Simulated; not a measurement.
# Br2F8K2, a composed functional: a self-consistent calculation at fixed positions

Program: an electronic-structure code (development build), plane waves with its own PAW datasets. The cell is a known structure type with other elements put in, then strained and with its atoms displaced. It was generated, and needn't be a real material.

## Input

Lengths are in Å, energies in eV and positions fractional. Keys for the starting density, mixing and convergence are left out.

```yaml
crystal:
  lattice:
    - [-0.07103, 6.217654, -0.010574]
    - [6.287526, -0.07103, 0.042214]
    - [3.070065, 3.082876, -5.744938]
  atoms:
    - { symbol: Br, position: [0.500119, 0.999639, 0.995517] }
    - { symbol: Br, position: [0.999465, 0.497287, 0.998112] }
    - { symbol: F, position: [0.761167, 0.266551, 0.768765] }
    - { symbol: F, position: [0.267976, 0.462578, 0.768866] }
    - { symbol: F, position: [0.467439, 0.961478, 0.773869] }
    - { symbol: F, position: [0.966129, 0.766926, 0.769803] }
    - { symbol: F, position: [0.738029, 0.537024, 0.225838] }
    - { symbol: F, position: [0.240815, 0.725975, 0.238088] }
    - { symbol: F, position: [0.036075, 0.233571, 0.227331] }
    - { symbol: F, position: [0.531573, 0.029944, 0.233646] }
    - { symbol: K, position: [0.997925, 0.001211, 0.995835] }
    - { symbol: K, position: [0.507136, 0.50255, 0.996089] }
kpoints:
  mp_grid: { grid: [4, 3, 3], shift: [0.0, 0.0, 0.0] }
magnetization:
  spin_polarized: false
scf:
  occupations: { method: tetrahedron }
  lower_state_search: "off"
hamiltonian:
  pseudopotentials: { kind: paw }
  xc: { exchange: r2scan, correlation: pbe }
basis:
  ecutwfc: 500
```

## Result

- Free energy: -15143.4849 eV per cell, -1261.9571 eV per atom (its zero depends on the PAW datasets)
- Valence electrons: 88
- k-points at the start of the run: 19
- Spin: not polarised

Electrons near each atom are the smooth valence density's integral over a sphere (radii in Å: Br 1.40, F 0.96, K 1.40). The spheres may overlap, only waves up to 11 Å⁻¹ are summed, and the values aren't ionic charges.

| Atom | Electrons |
|---|---|
| Br 1 | 7.04 |
| Br 2 | 6.82 |
| F 3 | 6.73 |
| F 4 | 6.72 |
| F 5 | 6.76 |
| F 6 | 6.72 |
| F 7 | 6.73 |
| F 8 | 6.72 |
| F 9 | 6.71 |
| F 10 | 6.73 |
| K 11 | 7.88 |
| K 12 | 7.88 |

Long-wave Fourier components of the smooth valence density, as its integral over the cell times exp(-iG·r), in electrons:

| h k l | d, Å | Re | Im |
|---|---|---|---|
| 0 0 1 | 5.760 | 31.3 | 0.49 |
| 0 1 0 | 5.549 | -0.24 | 0.29 |
| 0 1 1 | 5.487 | 0.18 | -0.02 |
| 1 0 1 | 5.478 | -0.34 | 0.72 |
| 1 0 0 | 5.464 | -0.44 | 0.31 |
| 1 -1 0 | 4.471 | -12.5 | 0.60 |
| 1 1 1 | 4.371 | -13.3 | -0.24 |
| 1 -1 1 | 3.552 | 3.96 | 0.40 |
| 1 -1 -1 | 3.512 | 2.75 | -0.45 |
| 1 1 0 | 3.494 | 2.77 | -0.45 |
| 1 1 2 | 3.470 | 2.36 | -0.04 |
| 0 1 -1 | 3.297 | -0.28 | -0.40 |
| 1 0 2 | 3.272 | 1.13 | -0.16 |
| 1 0 -1 | 3.263 | 0.31 | 0.76 |

This state isn't known to be the ground state.
